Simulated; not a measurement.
# TaZn4P3, PBE0: a self-consistent calculation at fixed positions

Program: an electronic-structure code (development build), plane waves with its own PAW datasets. The cell is a known structure type with other elements put in, then strained and with its atoms displaced. It was generated, and needn't be a real material.

## Input

Lengths are in Å, energies in eV and positions fractional. Keys for the starting density, mixing and convergence are left out.

```yaml
crystal:
  lattice:
    - [3.838908, 0.020761, -0.022473]
    - [0.020761, 3.713548, -0.059598]
    - [-0.055743, -0.147832, 9.920146]
  atoms:
    - { symbol: Ta, position: [0.993419, 0.007809, 0.503897] }
    - { symbol: Zn, position: [0.005434, 0.47225, 0.155163] }
    - { symbol: Zn, position: [0.476839, 0.011893, 0.153112] }
    - { symbol: Zn, position: [0.999163, 0.507643, 0.837606] }
    - { symbol: Zn, position: [0.501991, 0.016148, 0.843895] }
    - { symbol: P, position: [0.50193, 0.523528, 0.288305] }
    - { symbol: P, position: [0.492779, 0.488249, 0.713863] }
    - { symbol: P, position: [0.009323, 0.994161, 0.000963] }
kpoints:
  mp_grid: { grid: [3, 3, 1], shift: [0, 0, 0] }
magnetization:
  spin_polarized: false
scf:
  occupations: { method: fermi_dirac }
hamiltonian:
  pseudopotentials: { kind: paw }
  xc: pbe0
basis:
  ecutwfc: 420
```

## Result

The hybrid ran on the mesh above. Its free energy and density were then corrected to a 5×5×2 mesh, by adding the change that a PBE run showed between the two meshes.

- Free energy: -25469.7941 eV per cell, -3183.7243 eV per atom (its zero depends on the PAW datasets)
- Valence electrons: 76
- k-points at the start of the run: 5
- Spin: not polarised

Electrons near each atom are the smooth valence density's integral over a sphere (radii in Å: Ta 1.40, Zn 1.40, P 1.39). The spheres may overlap, only waves up to 11 Å⁻¹ are summed, and the values aren't ionic charges.

| Atom | Electrons |
|---|---|
| Ta 1 | 10.49 |
| Zn 2 | 11.74 |
| Zn 3 | 11.78 |
| Zn 4 | 11.76 |
| Zn 5 | 11.79 |
| P 6 | 4.67 |
| P 7 | 4.78 |
| P 8 | 4.95 |

Long-wave Fourier components of the smooth valence density, as its integral over the cell times exp(-iG·r), in electrons:

| h k l | d, Å | Re | Im |
|---|---|---|---|
| 0 0 1 | 9.916 | 15.8 | 0.68 |
| 0 0 2 | 4.958 | -9.05 | -0.96 |
| 1 0 0 | 3.839 | 5.45 | -1.46 |
| 0 1 0 | 3.712 | 5.30 | -2.92 |
| 1 0 -1 | 3.593 | -2.97 | -1.53 |
| 1 0 1 | 3.566 | -5.69 | -1.08 |
| 0 1 -1 | 3.512 | -2.57 | -1.05 |
| 0 1 1 | 3.442 | -4.42 | -1.26 |
| 0 0 3 | 3.305 | -37.0 | -1.25 |
| 1 0 -2 | 3.052 | 12.5 | 1.37 |
| 1 0 2 | 3.019 | 9.10 | 0.01 |
| 0 1 -2 | 3.017 | 13.9 | 0.86 |
| 0 1 2 | 2.929 | 9.94 | 0.25 |
| 1 1 0 | 2.683 | -22.0 | -0.56 |

This state isn't known to be the ground state.
